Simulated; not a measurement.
# Tl2Br2, a composed functional: a self-consistent calculation at fixed positions

Program: an electronic-structure code (development build), plane waves with its own PAW datasets. The cell is a known structure type with other elements put in, at an estimated volume, with no exact symmetry. It was generated, and needn't be a real material.

## Input

Lengths are in Å, energies in eV and positions fractional. Keys for the starting density, mixing and convergence are left out.

```yaml
crystal:
  lattice:
    - [4.0061283, -0.06132236, -3.9555434]
    - [-0.0411006, 3.9826561, 0.02022076]
    - [4.01744884, -0.02087985, 3.96686394]
  atoms:
    - { symbol: Tl, position: [0.992932, 0.976093, 0.973498] }
    - { symbol: Tl, position: [0.482257, 0.001014, 0.518138] }
    - { symbol: Br, position: [0.993362, 0.4865, 0.506603] }
    - { symbol: Br, position: [0.506957, 0.491189, 0.002093] }
kpoints:
  mp_grid: { grid: [3, 5, 3], shift: [0.0, 0.0, 0.0] }
magnetization:
  spin_polarized: false
scf:
  occupations: { method: fermi_dirac, width: 0.0845 }
  lower_state_search: "off"
hamiltonian:
  pseudopotentials: { kind: paw }
  xc: { exchange: r2scan, correlation: pbe }
basis:
  ecutwfc: 500
```

## Result

- Free energy: -28502.1978 eV per cell, -7125.5494 eV per atom (its zero depends on the PAW datasets)
- Energy extrapolated to zero smearing: -28502.1978 eV per cell
- Valence electrons: 40
- k-points at the start of the run: 23
- Spin: not polarised

Electrons near each atom are the smooth valence density's integral over a sphere (radii in Å: Tl 1.40, Br 1.40). The spheres may overlap, only waves up to 11 Å⁻¹ are summed, and the values aren't ionic charges.

| Atom | Electrons |
|---|---|
| Tl 1 | 11.12 |
| Tl 2 | 11.12 |
| Br 3 | 6.09 |
| Br 4 | 6.09 |

Long-wave Fourier components of the smooth valence density, as its integral over the cell times exp(-iG·r), in electrons:

| h k l | d, Å | Re | Im |
|---|---|---|---|
| 0 0 1 | 5.645 | -0.06 | 3.08 |
| 1 0 0 | 5.628 | 0.06 | -0.23 |
| 1 0 1 | 4.011 | 8.72 | 2.06 |
| 0 1 0 | 3.982 | 8.81 | 0.65 |
| 1 0 -1 | 3.961 | 8.60 | 0.66 |
| 1 -1 0 | 3.284 | 0.00 | -1.87 |
| 0 1 -1 | 3.265 | 0.02 | -0.73 |
| 0 1 1 | 3.243 | -0.31 | 3.21 |
| 1 1 0 | 3.218 | -0.07 | 0.27 |
| 1 -1 1 | 2.855 | 18.4 | -0.10 |
| 1 -1 -1 | 2.823 | 17.7 | -0.48 |
| 0 0 2 | 2.823 | 17.6 | 0.37 |
| 2 0 0 | 2.814 | 17.8 | 1.98 |
| 1 1 1 | 2.797 | 17.4 | 2.41 |

This state isn't known to be the ground state.
